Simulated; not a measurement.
# OC2H5, HSE06: a self-consistent calculation at fixed positions

Program: an electronic-structure code (development build), plane waves with its own PAW datasets. The system is an isolated atom, molecule or cluster in a periodic box.

## Input

Lengths are in Å, energies in eV and positions fractional. Keys for the starting density, mixing and convergence are left out.

```yaml
crystal:
  lattice:
    - [11.358124, 0.0, 0.0]
    - [0.0, 12.091864, 0.0]
    - [0.0, 0.0, 11.239633]
  atoms:
    - { symbol: O, position: [0.590042028, 0.423084625, 0.552169492], spin: 0.0 }
    - { symbol: C, position: [0.530808308, 0.488865192, 0.459265979], spin: 0.0 }
    - { symbol: C, position: [0.466641106, 0.577730731, 0.521341431], spin: 1.0 }
    - { symbol: H, position: [0.526835126, 0.385539464, 0.599328241], spin: 0.0 }
    - { symbol: H, position: [0.473151646, 0.438491473, 0.415702659], spin: 0.0 }
    - { symbol: H, position: [0.5930295, 0.523213589, 0.400671759], spin: 0.0 }
    - { symbol: H, position: [0.4069705, 0.614460536, 0.459411954], spin: 0.0 }
    - { symbol: H, position: [0.417927242, 0.550583011, 0.599220277], spin: 0.0 }
kpoints:
  mp_grid: { grid: [1, 1, 1], shift: [0, 0, 0] }
magnetization:
  spin_polarized: true
scf:
  occupations: { method: fermi_dirac }
hamiltonian:
  pseudopotentials: { kind: paw }
  xc: hse06
basis:
  ecutwfc: 420
```

## Result

- Free energy: -1146.4880 eV per cell, -143.3110 eV per atom (its zero depends on the PAW datasets)
- Valence electrons: 19
- k-points at the start of the run: 1
- Spin: collinear
- Total spin moment of the cell: about 1.0 μB

Electrons near each atom are the smooth valence density's integral over a sphere (radii in Å: O 0.95, C 1.06, H 0.66). The spheres may overlap, only waves up to 11 Å⁻¹ are summed, and the values aren't ionic charges. The spin moments are the program's own, from other spheres that don't overlap.

| Atom | Electrons | Spin moment, μB |
|---|---|---|
| O 1 | 5.90 | 0.00 |
| C 2 | 4.86 | 0.00 |
| C 3 | 4.35 | 0.17 |
| H 4 | 0.98 | 0.00 |
| H 5 | 0.98 | 0.02 |
| H 6 | 0.93 | 0.01 |
| H 7 | 0.91 | 0.00 |
| H 8 | 0.88 | 0.00 |

Long-wave Fourier components of the smooth valence density, as its integral over the cell times exp(-iG·r), in electrons:

| h k l | d, Å | Re | Im |
|---|---|---|---|
| 0 1 0 | 12.092 | -16.7 | -1.09 |
| 1 0 0 | 11.358 | -16.8 | 2.81 |
| 0 0 1 | 11.240 | -17.3 | 1.33 |
| 1 1 0 | 8.279 | 17.2 | -1.75 |
| 1 -1 0 | 8.279 | 12.4 | -3.37 |
| 0 1 1 | 8.232 | 15.9 | -0.07 |
| 0 1 -1 | 8.232 | 14.4 | 1.90 |
| 1 0 1 | 7.989 | 14.7 | -3.57 |
| 1 0 -1 | 7.989 | 15.8 | -1.50 |
| 1 1 1 | 6.666 | -15.8 | 3.03 |
| 1 1 -1 | 6.666 | -15.5 | 0.29 |
| 1 -1 1 | 6.666 | -10.3 | 3.08 |
| 1 -1 -1 | 6.666 | -12.2 | 2.85 |
| 0 2 0 | 6.046 | 11.0 | 1.99 |

This state isn't known to be the ground state.
